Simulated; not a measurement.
# N8W2K4, r2SCAN: a self-consistent calculation at fixed positions

Program: an electronic-structure code (development build), plane waves with its own PAW datasets. The cell is a known structure type with other elements put in, at an estimated volume. It was generated, and needn't be a real material.

## Input

Lengths are in Å, energies in eV and positions fractional. Keys for the starting density, mixing and convergence are left out.

```yaml
crystal:
  lattice:
    - [0.0, 6.23155215, 0.0]
    - [6.32341764, -3.11577658, 0.0]
    - [3.37794025, 0.0, -6.9381015]
  atoms:
    - { symbol: "N", position: [0.336, 0.672, 0.623] }
    - { symbol: "N", position: [0.664, 0.328, 0.377] }
    - { symbol: W, position: [0.1755, 0.351, 0.7725] }
    - { symbol: W, position: [0.8245, 0.649, 0.2275] }
    - { symbol: "N", position: [0.084, 0.168, 0.649] }
    - { symbol: "N", position: [0.916, 0.832, 0.351] }
    - { symbol: "N", position: [0.38, 0.282, 0.926] }
    - { symbol: "N", position: [0.098, 0.718, 0.074] }
    - { symbol: "N", position: [0.62, 0.718, 0.074] }
    - { symbol: "N", position: [0.902, 0.282, 0.926] }
    - { symbol: K, position: [0.846, 0.692, 0.741] }
    - { symbol: K, position: [0.154, 0.308, 0.259] }
    - { symbol: K, position: [0.51, 0.02, 0.765] }
    - { symbol: K, position: [0.49, 0.98, 0.235] }
kpoints:
  mp_grid: { grid: [4, 3, 3], shift: [0.5, 0.5, 0.5] }
magnetization:
  spin_polarized: false
scf:
  occupations: { method: fermi_dirac }
  lower_state_search: "off"
hamiltonian:
  pseudopotentials: { kind: paw }
  xc: r2scan
basis:
  ecutwfc: 500
```

## Result

- Free energy: -30034.7549 eV per cell, -2145.3396 eV per atom (its zero depends on the PAW datasets)
- Energy extrapolated to zero smearing: -30034.4477 eV per cell
- Valence electrons: 104
- k-points at the start of the run: 18
- Spin: not polarised

Electrons near each atom are the smooth valence density's integral over a sphere (radii in Å: N 1.02, W 1.40, K 1.40). The spheres may overlap, only waves up to 11 Å⁻¹ are summed, and the values aren't ionic charges.

| Atom | Electrons |
|---|---|
| N 1 | 4.70 |
| N 2 | 4.70 |
| W 3 | 13.97 |
| W 4 | 13.97 |
| N 5 | 4.80 |
| N 6 | 4.80 |
| N 7 | 4.72 |
| N 8 | 4.72 |
| N 9 | 4.72 |
| N 10 | 4.72 |
| K 11 | 7.86 |
| K 12 | 7.86 |
| K 13 | 7.86 |
| K 14 | 7.86 |

Long-wave Fourier components of the smooth valence density, as its integral over the cell times exp(-iG·r), in electrons:

| h k l | d, Å | Re | Im |
|---|---|---|---|
| 0 0 1 | 6.938 | 8.53 | 0.00 |
| 0 1 1 | 5.821 | 11.8 | 0.00 |
| 0 1 0 | 5.685 | -7.35 | 0.00 |
| 1 0 0 | 5.465 | 7.67 | 0.00 |
| 1 -1 0 | 5.465 | 7.67 | 0.00 |
| 1 0 1 | 4.813 | 14.5 | 0.00 |
| 1 -1 -1 | 4.813 | 14.5 | 0.00 |
| 1 0 -1 | 3.912 | -14.9 | 0.00 |
| 1 -1 1 | 3.912 | -14.9 | 0.00 |
| 0 1 2 | 3.789 | 18.0 | 0.00 |
| 0 1 -1 | 3.678 | -14.6 | 0.00 |
| 1 1 1 | 3.474 | -9.85 | 0.00 |
| 1 -2 -1 | 3.474 | -9.85 | 0.00 |
| 0 0 2 | 3.469 | -31.4 | 0.00 |

This state isn't known to be the ground state.
